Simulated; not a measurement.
# Tb2Sr2Se2, r2SCAN: a self-consistent calculation at fixed positions

Program: an electronic-structure code (development build), plane waves with its own PAW datasets. The cell is a known structure type with other elements put in, then strained and with its atoms displaced. It was generated, and needn't be a real material.

## Input

Lengths are in Å, energies in eV and positions fractional. Keys for the starting density, mixing and convergence are left out.

```yaml
crystal:
  lattice:
    - [4.706543, 0.00934, -0.037385]
    - [0.00934, 4.702546, -0.031262]
    - [-0.05993, -0.050114, 7.498002]
  atoms:
    - { symbol: Tb, position: [0.742849, 0.256904, 0.99871] }
    - { symbol: Tb, position: [0.244865, 0.751786, 0.999433] }
    - { symbol: Sr, position: [0.260974, 0.225974, 0.626202] }
    - { symbol: Sr, position: [0.736536, 0.736131, 0.355467] }
    - { symbol: Se, position: [0.23924, 0.235226, 0.195279] }
    - { symbol: Se, position: [0.76124, 0.769463, 0.784615] }
kpoints:
  mp_grid: { grid: [4, 4, 3], shift: [0.0, 0.0, 0.5] }
magnetization:
  spin_polarized: false
scf:
  occupations: { method: gaussian, width: 0.1882 }
  lower_state_search: standard
hamiltonian:
  pseudopotentials: { kind: paw }
  xc: r2scan
basis:
  ecutwfc: 500
```

## Result

- Free energy: -37974.4650 eV per cell, -6329.0775 eV per atom (its zero depends on the PAW datasets)
- Energy extrapolated to zero smearing: -37974.3601 eV per cell
- Valence electrons: 90
- k-points at the start of the run: 26
- Spin: not polarised

Electrons near each atom are the smooth valence density's integral over a sphere (radii in Å: Tb 1.40, Sr 1.40, Se 1.40). The spheres may overlap, only waves up to 11 Å⁻¹ are summed, and the values aren't ionic charges.

| Atom | Electrons |
|---|---|
| Tb 1 | 17.04 |
| Tb 2 | 17.05 |
| Sr 3 | 8.05 |
| Sr 4 | 8.07 |
| Se 5 | 15.27 |
| Se 6 | 15.21 |

Long-wave Fourier components of the smooth valence density, as its integral over the cell times exp(-iG·r), in electrons:

| h k l | d, Å | Re | Im |
|---|---|---|---|
| 0 0 1 | 7.497 | 31.6 | 0.06 |
| 1 0 0 | 4.706 | 0.64 | -0.01 |
| 0 1 0 | 4.702 | 2.88 | 0.04 |
| 1 0 -1 | 4.015 | 16.2 | -1.19 |
| 0 1 -1 | 4.008 | 15.1 | -2.53 |
| 0 1 1 | 3.960 | -15.1 | 0.43 |
| 1 0 1 | 3.958 | -14.3 | -0.85 |
| 0 0 2 | 3.748 | 4.87 | -2.51 |
| 1 1 0 | 3.333 | -8.25 | -0.63 |
| 1 -1 0 | 3.320 | 8.61 | -2.47 |
| 1 1 -1 | 3.069 | 27.8 | 0.77 |
| 1 -1 -1 | 3.038 | -23.2 | -0.63 |
| 1 -1 1 | 3.034 | -23.3 | -0.99 |
| 1 1 1 | 3.022 | 19.2 | 0.99 |

This state isn't known to be the ground state.
